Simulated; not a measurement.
# La2Pt4, PBE: a self-consistent calculation at fixed positions

Program: an electronic-structure code (development build), plane waves with its own PAW datasets. The cell is a known structure type with other elements put in, then strained and with its atoms displaced. It was generated, and needn't be a real material.

## Input

Lengths are in Å, energies in eV and positions fractional. Keys for the starting density, mixing and convergence are left out.

```yaml
crystal:
  lattice:
    - [-0.005279, 3.906993, 3.908852]
    - [3.886977, -0.001164, 3.904737]
    - [3.909867, 3.925769, -0.024054]
  atoms:
    - { symbol: La, position: [0.992994, 0.007432, 0.027204] }
    - { symbol: La, position: [0.24658, 0.263346, 0.277139] }
    - { symbol: Pt, position: [0.663275, 0.657214, 0.609698] }
    - { symbol: Pt, position: [0.112226, 0.614321, 0.663554] }
    - { symbol: Pt, position: [0.610371, 0.59569, 0.179379] }
    - { symbol: Pt, position: [0.621338, 0.129721, 0.619816] }
kpoints:
  mp_grid: { grid: [4, 4, 4], shift: [0.0, 0.0, 0.0] }
magnetization:
  spin_polarized: false
scf:
  occupations: { method: fermi_dirac }
  lower_state_search: "off"
hamiltonian:
  pseudopotentials: { kind: paw }
  xc: pbe
basis:
  ecutwfc: 420
```

## Result

- Free energy: -62597.7143 eV per cell, -10432.9524 eV per atom (its zero depends on the PAW datasets)
- Energy extrapolated to zero smearing: -62597.6593 eV per cell
- Valence electrons: 94
- k-points at the start of the run: 36
- Spin: not polarised

Electrons near each atom are the smooth valence density's integral over a sphere (radii in Å: La 1.40, Pt 1.40). The spheres may overlap, only waves up to 11 Å⁻¹ are summed, and the values aren't ionic charges.

| Atom | Electrons |
|---|---|
| La 1 | 8.32 |
| La 2 | 8.32 |
| Pt 3 | 17.15 |
| Pt 4 | 17.10 |
| Pt 5 | 17.10 |
| Pt 6 | 17.16 |

Long-wave Fourier components of the smooth valence density, as its integral over the cell times exp(-iG·r), in electrons:

| h k l | d, Å | Re | Im |
|---|---|---|---|
| 0 0 1 | 4.543 | -17.2 | 10.4 |
| 1 0 0 | 4.514 | -10.9 | 15.5 |
| 0 1 0 | 4.507 | -14.4 | 12.0 |
| 1 1 1 | 4.506 | -10.4 | -17.4 |
| 1 1 0 | 3.919 | -3.94 | 1.99 |
| 1 0 1 | 3.917 | 4.29 | -0.29 |
| 0 1 1 | 3.901 | -1.63 | 0.32 |
| 0 1 -1 | 2.777 | 7.19 | -3.60 |
| 1 0 -1 | 2.775 | 7.49 | -9.45 |
| 1 1 2 | 2.770 | 6.82 | 1.17 |
| 2 1 1 | 2.763 | 8.28 | 5.32 |
| 1 -1 0 | 2.758 | 6.62 | -1.27 |
| 1 2 1 | 2.755 | 7.80 | 4.35 |
| 1 1 -1 | 2.371 | 22.1 | -4.68 |

This state isn't known to be the ground state.
